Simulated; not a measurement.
# H4O4Pb4Br4, r2SCAN: a self-consistent calculation at fixed positions

Program: an electronic-structure code (development build), plane waves with its own PAW datasets. The cell is strained, with displaced atoms. It was generated, and needn't be a real material.

## Input

Lengths are in Å, energies in eV and positions fractional. Keys for the starting density, mixing and convergence are left out.

```yaml
crystal:
  lattice:
    - [7.366326, -0.064831, -0.01912]
    - [-0.035861, 4.039375, -0.0189]
    - [-0.025924, -0.04633, 9.946862]
  atoms:
    - { symbol: H, position: [0.288801, 0.249789, 0.396961] }
    - { symbol: H, position: [0.202055, 0.774742, 0.882885] }
    - { symbol: H, position: [0.784152, 0.243322, 0.112935] }
    - { symbol: H, position: [0.693049, 0.770222, 0.605583] }
    - { symbol: O, position: [0.388467, 0.246002, 0.470374] }
    - { symbol: O, position: [0.125908, 0.733879, 0.96404] }
    - { symbol: O, position: [0.883095, 0.266839, 0.038823] }
    - { symbol: O, position: [0.625622, 0.753174, 0.541705] }
    - { symbol: Pb, position: [0.210602, 0.255426, 0.087757] }
    - { symbol: Pb, position: [0.311135, 0.770007, 0.587362] }
    - { symbol: Pb, position: [0.702912, 0.235071, 0.418924] }
    - { symbol: Pb, position: [0.796071, 0.766345, 0.914626] }
    - { symbol: Br, position: [0.050365, 0.768483, 0.321448] }
    - { symbol: Br, position: [0.460885, 0.222266, 0.811721] }
    - { symbol: Br, position: [0.552536, 0.745776, 0.187017] }
    - { symbol: Br, position: [0.954442, 0.269472, 0.674615] }
kpoints:
  mp_grid: { grid: [3, 5, 2], shift: [0.0, 0.0, 0.0] }
magnetization:
  spin_polarized: false
scf:
  occupations: { method: fermi_dirac }
  lower_state_search: "off"
hamiltonian:
  pseudopotentials: { kind: paw }
  xc: r2scan
basis:
  ecutwfc: 500
```

## Result

- Free energy: -61199.9701 eV per cell, -3824.9981 eV per atom (its zero depends on the PAW datasets)
- Energy extrapolated to zero smearing: -61199.9701 eV per cell
- Valence electrons: 112
- k-points at the start of the run: 16
- Spin: not polarised

Electrons near each atom are the smooth valence density's integral over a sphere (radii in Å: H 0.66, O 0.95, Pb 1.40, Br 1.40). The spheres may overlap, only waves up to 11 Å⁻¹ are summed, and the values aren't ionic charges.

| Atom | Electrons |
|---|---|
| H 1 | 0.90 |
| H 2 | 0.98 |
| H 3 | 0.88 |
| H 4 | 1.60 |
| O 5 | 5.81 |
| O 6 | 5.80 |
| O 7 | 5.76 |
| O 8 | 6.03 |
| Pb 9 | 11.78 |
| Pb 10 | 11.85 |
| Pb 11 | 11.83 |
| Pb 12 | 11.78 |
| Br 13 | 6.09 |
| Br 14 | 6.11 |
| Br 15 | 6.10 |
| Br 16 | 6.09 |

Long-wave Fourier components of the smooth valence density, as its integral over the cell times exp(-iG·r), in electrons:

| h k l | d, Å | Re | Im |
|---|---|---|---|
| 0 0 1 | 9.946 | -1.13 | 0.59 |
| 1 0 0 | 7.365 | -1.86 | 0.68 |
| 1 0 -1 | 5.934 | 19.9 | 0.14 |
| 1 0 1 | 5.904 | 19.1 | -1.71 |
| 0 0 2 | 4.973 | 27.0 | -1.73 |
| 1 0 -2 | 4.132 | 19.5 | -0.56 |
| 1 0 2 | 4.112 | -19.6 | 1.92 |
| 0 1 0 | 4.039 | 2.67 | 0.04 |
| 0 1 -1 | 3.754 | 7.81 | -0.33 |
| 0 1 1 | 3.730 | -12.0 | 1.23 |
| 2 0 0 | 3.683 | -16.8 | 0.81 |
| 1 -1 0 | 3.568 | -1.73 | 0.72 |
| 1 1 0 | 3.515 | -2.11 | 0.14 |
| 2 0 -1 | 3.460 | 10.1 | -1.18 |

This state isn't known to be the ground state.
